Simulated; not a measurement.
# SmTe, HSE06: a self-consistent calculation at fixed positions

Program: an electronic-structure code (development build), plane waves with its own PAW datasets. The cell matches entry 9008722 of the Crystallography Open Database, at 1.038 times its volume per atom.

## Input

Lengths are in Å, energies in eV and positions fractional. Keys for the starting density, mixing and convergence are left out.

```yaml
crystal:
  lattice:
    - [0.0, 3.33841895, 3.33841895]
    - [3.33841895, 0.0, 3.33841895]
    - [3.33841895, 3.33841895, 0.0]
  atoms:
    - { symbol: Sm, position: [0.0, 0.0, 0.0], spin: 5.0 }
    - { symbol: Te, position: [0.5, 0.5, 0.5] }
kpoints:
  mp_grid: { grid: [5, 5, 5], shift: [0, 0, 0] }
magnetization:
  spin_polarized: true
scf:
  occupations: { method: fermi_dirac, width: 0.0109 }
hamiltonian:
  pseudopotentials: { kind: paw }
  xc: hse06
basis:
  ecutwfc: 420
```

## Result

- Free energy: -15234.8692 eV per cell, -7617.4346 eV per atom (its zero depends on the PAW datasets)
- Energy extrapolated to zero smearing: -15234.8692 eV per cell
- Valence electrons: 32
- k-points at the start of the run: 10
- Spin: collinear
- Total spin moment of the cell: about 6.0 μB

Electrons near each atom are the smooth valence density's integral over a sphere (radii in Å: Sm 1.40, Te 1.40). The spheres may overlap, only waves up to 11 Å⁻¹ are summed, and the values aren't ionic charges. The spin moments are the program's own, from other spheres that don't overlap.

| Atom | Electrons | Spin moment, μB |
|---|---|---|
| Sm 1 | 13.75 | 5.94 |
| Te 2 | 14.23 | -0.05 |

Long-wave Fourier components of the smooth valence density, as its integral over the cell times exp(-iG·r), in electrons:

| h k l | d, Å | Re | Im |
|---|---|---|---|
| 0 1 0 | 3.855 | -0.69 | 0.00 |
| 1 0 0 | 3.855 | -0.69 | 0.00 |
| 0 0 1 | 3.855 | -0.70 | 0.00 |
| 1 1 1 | 3.855 | -0.69 | 0.00 |
| 0 1 1 | 3.338 | 20.0 | 0.00 |
| 1 0 1 | 3.338 | 20.0 | 0.00 |
| 1 1 0 | 3.338 | 20.0 | 0.00 |
| 1 -1 0 | 2.361 | 14.1 | 0.00 |
| 0 1 -1 | 2.361 | 14.2 | 0.00 |
| 1 0 -1 | 2.361 | 14.2 | 0.00 |
| 1 2 1 | 2.361 | 14.1 | 0.00 |
| 2 1 1 | 2.361 | 14.1 | 0.00 |
| 1 1 2 | 2.361 | 14.2 | 0.00 |
| 0 2 1 | 2.013 | -0.56 | 0.00 |

A later search on this cell and these settings reached a lower state, so the state above isn't the ground state. A hybrid can settle in a wrong state on a partly filled d or f shell, so these values are doubtful.
